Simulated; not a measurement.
# Ga4Si2Mn6Dy6, PBE: a self-consistent calculation at fixed positions

Program: an electronic-structure code (development build), plane waves with its own PAW datasets. The cell is strained, with displaced atoms. It was generated, and needn't be a real material.

## Input

Lengths are in Å, energies in eV and positions fractional. Keys for the starting density, mixing and convergence are left out.

```yaml
crystal:
  lattice:
    - [7.072855, -0.029755, 0.001466]
    - [-3.561301, 6.165561, 4.367013]
    - [3.563092, -6.201887, 4.420009]
  atoms:
    - { symbol: Ga, position: [0.347892, 0.805096, 0.135274] }
    - { symbol: Ga, position: [0.340078, 0.333889, 0.655488] }
    - { symbol: Ga, position: [0.682843, 0.672926, 0.3181] }
    - { symbol: Ga, position: [0.636806, 0.162673, 0.83919] }
    - { symbol: Si, position: [0.003389, 0.236387, 0.253728] }
    - { symbol: Si, position: [0.011082, 0.747439, 0.739594] }
    - { symbol: Mn, position: [0.212867, 0.965308, 0.997537] }
    - { symbol: Mn, position: [0.260794, 0.506836, 0.495072] }
    - { symbol: Mn, position: [0.761701, 0.874023, 0.138694] }
    - { symbol: Mn, position: [0.7616, 0.39543, 0.622959] }
    - { symbol: Mn, position: [0.019143, 0.634684, 0.35654] }
    - { symbol: Mn, position: [0.95589, 0.105324, 0.889008] }
    - { symbol: Dy, position: [0.565327, 0.240518, 0.2477] }
    - { symbol: Dy, position: [0.561942, 0.748783, 0.769354] }
    - { symbol: Dy, position: [0.41679, 0.449407, 0.036425] }
    - { symbol: Dy, position: [0.436176, 0.978532, 0.556964] }
    - { symbol: Dy, position: [0.016677, 0.022381, 0.447872] }
    - { symbol: Dy, position: [0.014456, 0.509267, 0.957905] }
kpoints:
  mp_grid: { grid: [3, 3, 3], shift: [0.5, 0.0, 0.5] }
magnetization:
  spin_polarized: false
scf:
  occupations: { method: fermi_dirac }
  lower_state_search: "off"
hamiltonian:
  pseudopotentials: { kind: paw }
  xc: pbe
basis:
  ecutwfc: 420
```

## Result

- Free energy: -103404.3351 eV per cell, -5744.6853 eV per atom (its zero depends on the PAW datasets)
- Energy extrapolated to zero smearing: -103401.7619 eV per cell
- Valence electrons: 270
- k-points at the start of the run: 14
- Spin: not polarised

Electrons near each atom are the smooth valence density's integral over a sphere (radii in Å: Ga 1.40, Si 1.40, Mn 1.40, Dy 1.40). The spheres may overlap, only waves up to 11 Å⁻¹ are summed, and the values aren't ionic charges.

| Atom | Electrons |
|---|---|
| Ga 1 | 12.20 |
| Ga 2 | 12.13 |
| Ga 3 | 12.14 |
| Ga 4 | 12.13 |
| Si 5 | 3.09 |
| Si 6 | 3.11 |
| Mn 7 | 14.19 |
| Mn 8 | 14.11 |
| Mn 9 | 14.21 |
| Mn 10 | 14.10 |
| Mn 11 | 14.15 |
| Mn 12 | 14.11 |
| Dy 13 | 17.87 |
| Dy 14 | 17.92 |
| Dy 15 | 17.90 |
| Dy 16 | 17.88 |
| Dy 17 | 17.89 |
| Dy 18 | 17.90 |

Long-wave Fourier components of the smooth valence density, as its integral over the cell times exp(-iG·r), in electrons:

| h k l | d, Å | Re | Im |
|---|---|---|---|
| 0 0 1 | 7.185 | 6.87 | -1.94 |
| 0 1 0 | 7.129 | 0.65 | 3.55 |
| 0 1 -1 | 6.168 | -17.0 | 2.43 |
| 1 -1 1 | 6.158 | -19.0 | 1.67 |
| 1 0 0 | 6.114 | -17.5 | -3.13 |
| 1 0 1 | 5.511 | 1.82 | -5.89 |
| 1 -1 0 | 5.509 | -0.60 | 1.33 |
| 0 1 1 | 4.393 | 19.6 | 2.87 |
| 1 -1 2 | 4.134 | -5.68 | 5.95 |
| 1 -2 1 | 4.111 | 0.44 | -4.50 |
| 1 0 -1 | 4.106 | -0.08 | 8.43 |
| 1 1 0 | 4.086 | 4.27 | 10.4 |
| 0 1 -2 | 3.737 | 1.93 | -7.98 |
| 0 2 -1 | 3.713 | -0.16 | -0.75 |

This state isn't known to be the ground state.
